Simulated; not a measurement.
# Ag4Hg2Se4, HSE06: a self-consistent calculation at fixed positions

Program: an electronic-structure code (development build), plane waves with its own PAW datasets. The cell is a known structure type with other elements put in, then strained and with its atoms displaced. It was generated, and needn't be a real material.

## Input

Lengths are in Å, energies in eV and positions fractional. Keys for the starting density, mixing and convergence are left out.

```yaml
crystal:
  lattice:
    - [4.264156, -0.010718, 0.011943]
    - [-0.021239, 8.349505, 0.044814]
    - [-2.026528, 0.040351, 6.736804]
  atoms:
    - { symbol: Ag, position: [0.638765, 0.128527, 0.421234] }
    - { symbol: Ag, position: [0.329496, 0.678322, 0.091263] }
    - { symbol: Ag, position: [0.380184, 0.822146, 0.590057] }
    - { symbol: Ag, position: [0.655907, 0.347696, 0.914493] }
    - { symbol: Hg, position: [0.013757, 0.012889, 0.00391] }
    - { symbol: Hg, position: [0.971618, 0.513538, 0.469879] }
    - { symbol: Se, position: [0.136589, 0.354653, 0.224746] }
    - { symbol: Se, position: [0.797211, 0.878408, 0.258682] }
    - { symbol: Se, position: [0.780163, 0.638107, 0.767754] }
    - { symbol: Se, position: [0.178423, 0.104507, 0.701891] }
kpoints:
  mp_grid: { grid: [3, 1, 2], shift: [0, 0, 0] }
magnetization:
  spin_polarized: false
scf:
  occupations: { method: gaussian, width: 0.2391 }
hamiltonian:
  pseudopotentials: { kind: paw }
  xc: hse06
basis:
  ecutwfc: 420
```

## Result

The hybrid ran on the mesh above. Its free energy and density were then corrected to a 5×2×3 mesh, by adding the change that a PBE run showed between the two meshes.

- Free energy: -79891.7995 eV per cell, -7989.1799 eV per atom (its zero depends on the PAW datasets)
- Valence electrons: 180
- k-points at the start of the run: 4
- Spin: not polarised

Electrons near each atom are the smooth valence density's integral over a sphere (radii in Å: Ag 1.40, Hg 1.40, Se 1.40). The spheres may overlap, only waves up to 11 Å⁻¹ are summed, and the values aren't ionic charges.

| Atom | Electrons |
|---|---|
| Ag 1 | 18.01 |
| Ag 2 | 17.92 |
| Ag 3 | 18.07 |
| Ag 4 | 17.95 |
| Hg 5 | 18.60 |
| Hg 6 | 18.55 |
| Se 7 | 15.06 |
| Se 8 | 15.08 |
| Se 9 | 15.07 |
| Se 10 | 15.04 |

Long-wave Fourier components of the smooth valence density, as its integral over the cell times exp(-iG·r), in electrons:

| h k l | d, Å | Re | Im |
|---|---|---|---|
| 0 1 0 | 8.349 | 6.01 | 5.49 |
| 0 0 1 | 6.742 | -1.34 | -3.78 |
| 0 1 1 | 5.273 | -5.24 | -2.23 |
| 0 1 -1 | 5.218 | -0.96 | -2.65 |
| 0 2 0 | 4.175 | 4.24 | -5.69 |
| 1 0 0 | 4.087 | 14.0 | 5.55 |
| 1 0 -1 | 4.044 | 5.57 | 5.97 |
| 1 -1 0 | 3.673 | -9.04 | 3.46 |
| 1 1 0 | 3.668 | 3.49 | -11.9 |
| 1 -1 -1 | 3.651 | -4.79 | -9.89 |
| 1 1 -1 | 3.628 | 4.28 | -8.70 |
| 0 2 1 | 3.566 | 15.6 | 7.03 |
| 0 2 -1 | 3.533 | -25.3 | 10.1 |
| 0 0 2 | 3.371 | 7.87 | -3.48 |

This state isn't known to be the ground state.
